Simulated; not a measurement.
# La2Br4MgLiSiAu, a composed functional: a self-consistent calculation at fixed positions

Program: an electronic-structure code (development build), plane waves with its own PAW datasets. The cell is a stack of two films. It was generated, and needn't be a real material.

## Input

Lengths are in Å, energies in eV and positions fractional. Keys for the starting density, mixing and convergence are left out.

```yaml
crystal:
  lattice:
    - [4.247202, -0.092755, -0.026139]
    - [2.04327, 3.566611, -0.078387]
    - [-0.105912, -0.305598, 16.863904]
  atoms:
    - { symbol: La, position: [0.37928, 0.546626, 0.190161] }
    - { symbol: La, position: [0.365611, 0.573606, 0.573714] }
    - { symbol: Br, position: [0.714362, 0.878083, 0.298264] }
    - { symbol: Br, position: [0.078161, 0.20129, 0.686194] }
    - { symbol: Br, position: [0.717531, 0.884191, 0.083403] }
    - { symbol: Br, position: [0.037626, 0.209079, 0.471618] }
    - { symbol: Mg, position: [0.147551, 0.206371, 0.857248] }
    - { symbol: Li, position: [0.480528, 0.531867, 0.90991] }
    - { symbol: Si, position: [0.801225, 0.885299, 0.961808] }
    - { symbol: Au, position: [0.800632, 0.885078, 0.801115] }
kpoints:
  mp_grid: { grid: [5, 5, 1], shift: [0.5, 0.0, 0.5] }
magnetization:
  spin_polarized: false
scf:
  occupations: { method: fermi_dirac }
  lower_state_search: "off"
hamiltonian:
  pseudopotentials: { kind: paw }
  xc: { exchange: { rpw86: 0.59, b88: 0.41 }, correlation: lda }
basis:
  ecutwfc: 420
```

## Result

- Free energy: -40231.8008 eV per cell, -4023.1801 eV per atom (its zero depends on the PAW datasets)
- Energy extrapolated to zero smearing: -40231.6732 eV per cell
- Valence electrons: 86
- k-points at the start of the run: 13
- Spin: not polarised

Electrons near each atom are the smooth valence density's integral over a sphere (radii in Å: La 1.40, Br 1.40, Mg 1.40, Li 1.40, Si 1.40, Au 1.40). The spheres may overlap, only waves up to 11 Å⁻¹ are summed, and the values aren't ionic charges.

| Atom | Electrons |
|---|---|
| La 1 | 8.27 |
| La 2 | 8.26 |
| Br 3 | 6.16 |
| Br 4 | 6.22 |
| Br 5 | 6.43 |
| Br 6 | 6.19 |
| Mg 7 | 9.16 |
| Li 8 | 2.99 |
| Si 9 | 3.62 |
| Au 10 | 18.00 |

Long-wave Fourier components of the smooth valence density, as its integral over the cell times exp(-iG·r), in electrons:

| h k l | d, Å | Re | Im |
|---|---|---|---|
| 0 0 1 | 16.855 | 7.19 | 18.0 |
| 0 0 2 | 8.427 | -13.8 | 5.94 |
| 0 0 3 | 5.618 | -23.4 | 3.32 |
| 0 0 4 | 4.214 | -2.19 | -14.3 |
| 1 0 0 | 3.731 | 5.59 | 5.46 |
| 1 0 1 | 3.648 | -3.07 | 19.9 |
| 1 0 -1 | 3.638 | 1.63 | -4.79 |
| 0 1 0 | 3.609 | 9.54 | 4.72 |
| 1 1 0 | 3.589 | -5.92 | 8.74 |
| 0 1 -1 | 3.555 | 2.92 | -5.40 |
| 1 1 -1 | 3.532 | -7.14 | 12.9 |
| 0 1 1 | 3.502 | 9.78 | 14.0 |
| 1 1 1 | 3.490 | -7.56 | 0.89 |
| 1 0 2 | 3.421 | -9.88 | 1.42 |

This state isn't known to be the ground state.
